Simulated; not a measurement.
# Mn2H2S4, r2SCAN: a self-consistent calculation at fixed positions

Program: an electronic-structure code (development build), plane waves with its own PAW datasets. The cell is a known structure type with other elements put in, at an estimated volume. It was generated, and needn't be a real material.

## Input

Lengths are in Å, energies in eV and positions fractional. Keys for the starting density, mixing and convergence are left out.

```yaml
crystal:
  lattice:
    - [1.61333822, 2.79438089, 0.0]
    - [-3.22667644, 5.58876178, 0.0]
    - [-1.61333822, 0.93145728, 6.38080023]
  atoms:
    - { symbol: Mn, position: [0.0, 0.0, 0.0] }
    - { symbol: Mn, position: [0.0, 0.5, 0.0] }
    - { symbol: H, position: [0.5, 0.0, 0.5] }
    - { symbol: H, position: [0.5, 0.5, 0.5] }
    - { symbol: S, position: [0.274, 0.226, 0.822] }
    - { symbol: S, position: [0.274, 0.726, 0.822] }
    - { symbol: S, position: [0.726, 0.274, 0.178] }
    - { symbol: S, position: [0.726, 0.774, 0.178] }
kpoints:
  mp_grid: { grid: [6, 4, 3], shift: [0.0, 0.0, 0.0] }
magnetization:
  spin_polarized: true
scf:
  occupations: { method: fermi_dirac }
hamiltonian:
  pseudopotentials: { kind: paw }
  xc: r2scan
basis:
  ecutwfc: 500
```

## Result

- Free energy: -11461.9489 eV per cell, -1432.7436 eV per atom (its zero depends on the PAW datasets)
- Energy extrapolated to zero smearing: -11461.9277 eV per cell
- Valence electrons: 56
- k-points at the start of the run: 38
- Spin: collinear
- Total spin moment of the cell: about 4.0 μB

Electrons near each atom are the smooth valence density's integral over a sphere (radii in Å: Mn 1.40, H 0.66, S 1.32). The spheres may overlap, only waves up to 11 Å⁻¹ are summed, and the values aren't ionic charges. The spin moments are the program's own, from other spheres that don't overlap.

| Atom | Electrons | Spin moment, μB |
|---|---|---|
| Mn 1 | 15.66 | 2.44 |
| Mn 2 | 15.66 | 2.44 |
| H 3 | 0.45 | -0.69 |
| H 4 | 0.45 | -0.69 |
| S 5 | 5.66 | 0.01 |
| S 6 | 5.66 | 0.01 |
| S 7 | 5.66 | 0.01 |
| S 8 | 5.66 | 0.01 |

Long-wave Fourier components of the smooth valence density, as its integral over the cell times exp(-iG·r), in electrons:

| h k l | d, Å | Re | Im |
|---|---|---|---|
| 0 0 1 | 6.381 | 34.0 | 0.00 |
| 0 0 2 | 3.190 | 15.8 | 0.00 |
| 0 2 1 | 2.765 | 17.3 | 0.00 |
| 1 0 0 | 2.765 | 17.3 | 0.00 |
| 1 2 0 | 2.765 | 17.3 | 0.00 |
| 0 2 0 | 2.682 | 12.2 | 0.00 |
| 1 0 -1 | 2.682 | 12.2 | 0.00 |
| 1 2 1 | 2.682 | 12.2 | 0.00 |
| 0 2 2 | 2.413 | 24.0 | 0.00 |
| 1 0 1 | 2.413 | 24.0 | 0.00 |
| 1 2 -1 | 2.413 | 24.0 | 0.00 |
| 0 2 -1 | 2.257 | 12.1 | 0.00 |
| 1 0 -2 | 2.257 | 12.1 | 0.00 |
| 1 2 2 | 2.257 | 12.1 | 0.00 |

This state isn't known to be the ground state.
